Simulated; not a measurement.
# Ga2Si2N6, PBE: a self-consistent calculation at fixed positions

Program: an electronic-structure code (development build), plane waves with its own PAW datasets. The cell is a known structure type with other elements put in, then strained and with its atoms displaced. It was generated, and needn't be a real material.

## Input

Lengths are in Å, energies in eV and positions fractional. Keys for the starting density, mixing and convergence are left out.

```yaml
crystal:
  lattice:
    - [2.514594, 4.275026, 0.089656]
    - [-2.462378, 4.244879, 0.08723]
    - [-0.014894, -2.73422, 5.147518]
  atoms:
    - { symbol: Ga, position: [0.980423, 0.012415, 0.994933] }
    - { symbol: Ga, position: [0.500596, 0.484208, 0.501858] }
    - { symbol: Si, position: [0.260578, 0.233025, 0.751552] }
    - { symbol: Si, position: [0.750013, 0.767831, 0.258899] }
    - { symbol: "N", position: [0.583536, 0.930264, 0.749401] }
    - { symbol: "N", position: [0.258232, 0.562669, 0.75394] }
    - { symbol: "N", position: [0.946232, 0.238706, 0.747359] }
    - { symbol: "N", position: [0.465136, 0.033331, 0.240751] }
    - { symbol: "N", position: [0.754851, 0.45173, 0.261886] }
    - { symbol: "N", position: [0.025382, 0.764843, 0.250747] }
kpoints:
  mp_grid: { grid: [4, 4, 4], shift: [0.0, 0.5, 0.0] }
magnetization:
  spin_polarized: false
scf:
  occupations: { method: fermi_dirac, width: 0.0435 }
  lower_state_search: "off"
hamiltonian:
  pseudopotentials: { kind: paw }
  xc: pbe
basis:
  ecutwfc: 420
```

## Result

- Free energy: -11129.8106 eV per cell, -1112.9811 eV per atom (its zero depends on the PAW datasets)
- Energy extrapolated to zero smearing: -11129.7876 eV per cell
- Valence electrons: 64
- k-points at the start of the run: 32
- Spin: not polarised

Electrons near each atom are the smooth valence density's integral over a sphere (radii in Å: Ga 1.40, Si 1.40, N 1.02). The spheres may overlap, only waves up to 11 Å⁻¹ are summed, and the values aren't ionic charges.

| Atom | Electrons |
|---|---|
| Ga 1 | 12.23 |
| Ga 2 | 12.13 |
| Si 3 | 6.53 |
| Si 4 | 8.30 |
| N 5 | 4.99 |
| N 6 | 4.93 |
| N 7 | 5.03 |
| N 8 | 5.17 |
| N 9 | 4.97 |
| N 10 | 5.17 |

Long-wave Fourier components of the smooth valence density, as its integral over the cell times exp(-iG·r), in electrons:

| h k l | d, Å | Re | Im |
|---|---|---|---|
| 0 0 1 | 5.203 | -0.18 | 0.41 |
| 1 0 0 | 4.186 | 0.10 | 3.28 |
| 0 1 0 | 4.144 | 1.21 | -0.50 |
| 1 1 -1 | 4.065 | -0.22 | -1.91 |
| 1 1 0 | 3.804 | 14.0 | 1.83 |
| 1 0 -1 | 3.746 | 13.2 | 0.58 |
| 0 1 -1 | 3.717 | 14.1 | 0.36 |
| 1 0 1 | 2.927 | 22.0 | 0.67 |
| 0 1 1 | 2.911 | 22.3 | 0.12 |
| 1 1 -2 | 2.820 | 21.2 | 0.02 |
| 0 0 2 | 2.602 | -3.11 | 0.58 |
| 1 1 1 | 2.568 | -0.20 | 1.29 |
| 1 0 -2 | 2.505 | 0.19 | -1.33 |
| 0 1 -2 | 2.497 | -0.60 | -2.25 |

This state isn't known to be the ground state.
